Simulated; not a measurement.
# PZr, PBE: a self-consistent calculation at fixed positions

Program: an electronic-structure code (development build), plane waves with its own PAW datasets. The cell is a known structure type with other elements put in, then strained and with its atoms displaced. It was generated, and needn't be a real material.

## Input

Lengths are in Å, energies in eV and positions fractional. Keys for the starting density, mixing and convergence are left out.

```yaml
crystal:
  lattice:
    - [0.03008, 2.62845, 2.631621]
    - [2.640214, 0.026121, 2.635579]
    - [2.643169, 2.635363, 0.023167]
  atoms:
    - { symbol: P, position: [0.998951, 0.004998, 0.902946] }
    - { symbol: Zr, position: [0.466426, 0.517774, 0.464895] }
kpoints:
  mp_grid: { grid: [6, 6, 6], shift: [0.5, 0.5, 0.0] }
magnetization:
  spin_polarized: false
scf:
  occupations: { method: fermi_dirac }
  lower_state_search: "off"
hamiltonian:
  pseudopotentials: { kind: paw }
  xc: pbe
basis:
  ecutwfc: 420
```

## Result

- Free energy: -4942.0419 eV per cell, -2471.0209 eV per atom (its zero depends on the PAW datasets)
- Energy extrapolated to zero smearing: -4942.0202 eV per cell
- Valence electrons: 17
- k-points at the start of the run: 108
- Spin: not polarised

Electrons near each atom are the smooth valence density's integral over a sphere (radii in Å: P 1.39, Zr 1.40). The spheres may overlap, only waves up to 11 Å⁻¹ are summed, and the values aren't ionic charges.

| Atom | Electrons |
|---|---|
| P 1 | 4.95 |
| Zr 2 | 10.19 |

Long-wave Fourier components of the smooth valence density, as its integral over the cell times exp(-iG·r), in electrons:

| h k l | d, Å | Re | Im |
|---|---|---|---|
| 1 1 1 | 3.059 | -4.15 | -0.81 |
| 0 0 1 | 3.023 | -4.31 | -0.19 |
| 0 1 0 | 3.018 | -4.04 | 0.61 |
| 1 0 0 | 3.012 | -3.95 | -1.26 |
| 0 1 1 | 2.626 | 6.00 | 1.24 |
| 1 1 0 | 2.622 | 6.22 | 0.46 |
| 1 0 1 | 2.619 | 5.54 | 2.81 |
| 1 1 2 | 1.866 | 2.34 | 1.55 |
| 1 2 1 | 1.865 | 2.74 | 0.65 |
| 2 1 1 | 1.859 | 2.43 | 1.44 |
| 0 1 -1 | 1.846 | 2.60 | -0.96 |
| 1 0 -1 | 1.846 | 2.73 | -0.13 |
| 1 -1 0 | 1.843 | 2.60 | 0.82 |
| 1 2 2 | 1.594 | -1.69 | -0.92 |

This state isn't known to be the ground state.
